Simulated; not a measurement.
# BaMn2O3, r2SCAN +U: a self-consistent calculation at fixed positions

Program: an electronic-structure code (development build), plane waves with its own PAW datasets. The cell matches entry 2002227 of the Crystallography Open Database, at 0.997 times its volume per atom.

## Input

Lengths are in Å, energies in eV and positions fractional. Keys for the starting density, mixing and convergence are left out.

```yaml
crystal:
  lattice:
    - [-5.47748436, 2.19009473, 1.77405165]
    - [5.47748436, -2.19009473, 1.77405165]
    - [5.47748436, 2.19009473, -1.77405165]
  atoms:
    - { symbol: Ba, position: [0.5, 0.5, 0.0] }
    - { symbol: Mn, position: [0.5, 0.1883, 0.6883] }
    - { symbol: Mn, position: [0.5, 0.8117, 0.3117] }
    - { symbol: O, position: [0.0, 0.203, 0.203] }
    - { symbol: O, position: [0.0, 0.797, 0.797] }
    - { symbol: O, position: [0.5, 0.0, 0.5] }
kpoints:
  mp_grid: { grid: [6, 5, 5], shift: [0.0, 0.5, 0.5] }
magnetization:
  spin_polarized: true
scf:
  occupations: { method: cold, width: 0.0465 }
hamiltonian:
  pseudopotentials: { kind: paw }
  xc: r2scan
  hubbard:
    projectors: all-electron-ortho-atomic
    sites:
      - { species: Mn, l: d, u_eff: 6.98 }
      - { species: O, l: p, u_eff: 6.52 }
basis:
  ecutwfc: 500
```

## Result

- Free energy: -15476.7619 eV per cell, -2579.4603 eV per atom (its zero depends on the PAW datasets)
- Energy extrapolated to zero smearing: -15476.7619 eV per cell
- Valence electrons: 58
- k-points at the start of the run: 76 (the crystal's symmetry wasn't imposed)
- Spin: collinear
- Total spin moment of the cell: about 0.0 μB

Electrons near each atom are the smooth valence density's integral over a sphere (radii in Å: Ba 1.40, Mn 1.40, O 0.95). The spheres may overlap, only waves up to 11 Å⁻¹ are summed, and the values aren't ionic charges. The spin moments are the program's own, from other spheres that don't overlap.

| Atom | Electrons | Spin moment, μB |
|---|---|---|
| Ba 1 | 7.38 | 0.00 |
| Mn 2 | 14.16 | 4.20 |
| Mn 3 | 14.16 | -4.20 |
| O 4 | 5.83 | 0.00 |
| O 5 | 5.83 | 0.00 |
| O 6 | 5.80 | 0.00 |

Long-wave Fourier components of the smooth valence density, as its integral over the cell times exp(-iG·r), in electrons:

| h k l | d, Å | Re | Im |
|---|---|---|---|
| 1 -1 -1 | 5.478 | -15.4 | 0.00 |
| 0 0 1 | 4.067 | -5.91 | 0.00 |
| 1 -1 0 | 4.067 | -5.91 | 0.00 |
| 0 1 0 | 3.376 | 12.1 | 0.00 |
| 1 0 -1 | 3.376 | 12.1 | 0.00 |
| 1 -1 -2 | 2.805 | 9.76 | 0.00 |
| 2 -2 -1 | 2.805 | 9.76 | 0.00 |
| 0 1 -1 | 2.757 | -18.1 | 0.00 |
| 1 0 0 | 2.757 | -18.1 | 0.00 |
| 2 -2 -2 | 2.739 | 11.1 | 0.00 |
| 1 -2 -1 | 2.545 | -21.8 | 0.00 |
| 2 -1 -2 | 2.545 | -21.8 | 0.00 |
| 0 1 1 | 2.463 | 0.20 | 0.00 |
| 1 0 -2 | 2.463 | 0.20 | 0.00 |

This state isn't known to be the ground state.
